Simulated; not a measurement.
# Sr2, r2SCAN: a self-consistent calculation at fixed positions

Program: an electronic-structure code (development build), plane waves with its own PAW datasets. The system is an isolated atom, molecule or cluster in a periodic box.

## Input

Lengths are in Å, energies in eV and positions fractional. Keys for the starting density, mixing and convergence are left out.

```yaml
crystal:
  lattice:
    - [13.210767, 0.0, 0.0]
    - [0.0, 9.883515, 0.0]
    - [0.0, 0.0, 10.615534]
  atoms:
    - { symbol: Sr, position: [0.533451, 0.25017, 0.627579] }
    - { symbol: Sr, position: [0.866206, 0.284292, 0.669092] }
kpoints:
  mp_grid: { grid: [1, 1, 1], shift: [0.0, 0.0, 0.0] }
magnetization:
  spin_polarized: false
scf:
  occupations: { method: fermi_dirac }
  lower_state_search: "off"
hamiltonian:
  pseudopotentials: { kind: paw }
  xc: r2scan
basis:
  ecutwfc: 500
```

## Result

- Free energy: -7106.8748 eV per cell, -3553.4374 eV per atom (its zero depends on the PAW datasets)
- Energy extrapolated to zero smearing: -7106.8706 eV per cell
- Valence electrons: 20
- k-points at the start of the run: 1
- Spin: not polarised

Electrons near each atom are the smooth valence density's integral over a sphere (radii in Å: Sr 1.40). The spheres may overlap, only waves up to 11 Å⁻¹ are summed, and the values aren't ionic charges.

| Atom | Electrons |
|---|---|
| Sr 1 | 7.86 |
| Sr 2 | 7.86 |

Long-wave Fourier components of the smooth valence density, as its integral over the cell times exp(-iG·r), in electrons:

| h k l | d, Å | Re | Im |
|---|---|---|---|
| 1 0 0 | 13.211 | -2.91 | 8.93 |
| 0 0 1 | 10.616 | -10.7 | 14.4 |
| 0 1 0 | 9.883 | -1.92 | -17.7 |
| 1 0 1 | 8.275 | -3.83 | -5.40 |
| 1 0 -1 | 8.275 | 9.94 | -3.33 |
| 1 1 0 | 7.914 | 6.75 | 1.42 |
| 1 -1 0 | 7.914 | -9.14 | -4.12 |
| 0 1 1 | 7.234 | 13.8 | 8.07 |
| 0 1 -1 | 7.234 | -12.0 | 11.2 |
| 2 0 0 | 6.605 | 6.33 | 4.62 |
| 1 1 1 | 6.345 | -3.36 | 2.98 |
| 1 1 -1 | 6.345 | -3.43 | -7.44 |
| 1 -1 1 | 6.345 | 6.61 | -3.69 |
| 1 -1 -1 | 6.345 | 2.31 | 10.6 |

This state isn't known to be the ground state.
